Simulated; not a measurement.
# Sn6Y10, r2SCAN: a self-consistent calculation at fixed positions

Program: an electronic-structure code (development build), plane waves with its own PAW datasets. The cell is a slab in vacuum. It was generated, and needn't be a real material.

## Input

Lengths are in Å, energies in eV and positions fractional. Keys for the starting density, mixing and convergence are left out.

```yaml
crystal:
  lattice:
    - [8.772262, 0.0, 0.0]
    - [0.061958, 6.494785, 0.0]
    - [0.0, 0.0, 23.17275279]
  atoms:
    - { symbol: Sn, position: [0.246736, 0.265605, 0.48963663] }
    - { symbol: Sn, position: [0.018525, 0.758204, 0.61487177] }
    - { symbol: Sn, position: [0.739889, 0.280389, 0.42149411] }
    - { symbol: Sn, position: [0.141443, 0.742423, 0.42315939] }
    - { symbol: Sn, position: [0.859842, 0.211664, 0.63318989] }
    - { symbol: Sn, position: [0.671543, 0.748862, 0.48972487] }
    - { symbol: "Y", position: [0.064297, 0.287866, 0.38005826] }
    - { symbol: "Y", position: [0.684007, 0.730151, 0.62836629] }
    - { symbol: "Y", position: [0.549524, 0.290852, 0.53069057] }
    - { symbol: "Y", position: [0.313776, 0.734331, 0.53654412] }
    - { symbol: "Y", position: [0.182018, 0.232182, 0.62236519] }
    - { symbol: "Y", position: [0.818356, 0.782329, 0.36681011] }
    - { symbol: "Y", position: [0.939904, 0.961743, 0.51313414] }
    - { symbol: "Y", position: [0.440834, 0.508569, 0.41274413] }
    - { symbol: "Y", position: [0.436784, 0.999806, 0.40140623] }
    - { symbol: "Y", position: [0.939508, 0.504429, 0.51943667] }
kpoints:
  mp_grid: { grid: [2, 3, 1], shift: [0.0, 0.5, 0.0] }
magnetization:
  spin_polarized: false
scf:
  occupations: { method: fermi_dirac }
  lower_state_search: "off"
hamiltonian:
  pseudopotentials: { kind: paw }
  xc: r2scan
efield:
  axis: 3
  dipole_correction: true
  amplitude: -0.131
basis:
  ecutwfc: 500
```

## Result

- Free energy: -74830.9542 eV per cell, -4676.9346 eV per atom (its zero depends on the PAW datasets)
- Energy extrapolated to zero smearing: -74830.6905 eV per cell
- Valence electrons: 194
- k-points at the start of the run: 4
- Spin: not polarised

Electrons near each atom are the smooth valence density's integral over a sphere (radii in Å: Sn 1.40, Y 1.40). The spheres may overlap, only waves up to 11 Å⁻¹ are summed, and the values aren't ionic charges.

| Atom | Electrons |
|---|---|
| Sn 1 | 12.55 |
| Sn 2 | 12.46 |
| Sn 3 | 12.41 |
| Sn 4 | 12.47 |
| Sn 5 | 12.28 |
| Sn 6 | 12.51 |
| Y 7 | 8.80 |
| Y 8 | 8.72 |
| Y 9 | 8.86 |
| Y 10 | 8.81 |
| Y 11 | 8.78 |
| Y 12 | 8.72 |
| Y 13 | 9.02 |
| Y 14 | 8.99 |
| Y 15 | 8.83 |
| Y 16 | 9.00 |

Long-wave Fourier components of the smooth valence density, as its integral over the cell times exp(-iG·r), in electrons:

| h k l | d, Å | Re | Im |
|---|---|---|---|
| 0 0 1 | 23.173 | -163 | -0.52 |
| 0 0 2 | 11.586 | 88.9 | 5.24 |
| 1 0 0 | 8.772 | 22.8 | 8.82 |
| 1 0 1 | 8.204 | -20.2 | 7.21 |
| 1 0 -1 | 8.204 | -10.6 | -16.6 |
| 0 0 3 | 7.724 | -13.5 | -13.6 |
| 1 0 2 | 6.994 | 4.78 | -21.4 |
| 1 0 -2 | 6.994 | -7.94 | 13.5 |
| 0 1 0 | 6.495 | -4.60 | 3.76 |
| 0 1 1 | 6.254 | 6.29 | -1.22 |
| 0 1 -1 | 6.254 | 4.74 | -6.33 |
| 1 0 3 | 5.797 | 12.4 | 23.9 |
| 1 0 -3 | 5.797 | 20.1 | -4.82 |
| 0 0 4 | 5.793 | -27.9 | 19.9 |

This state isn't known to be the ground state.
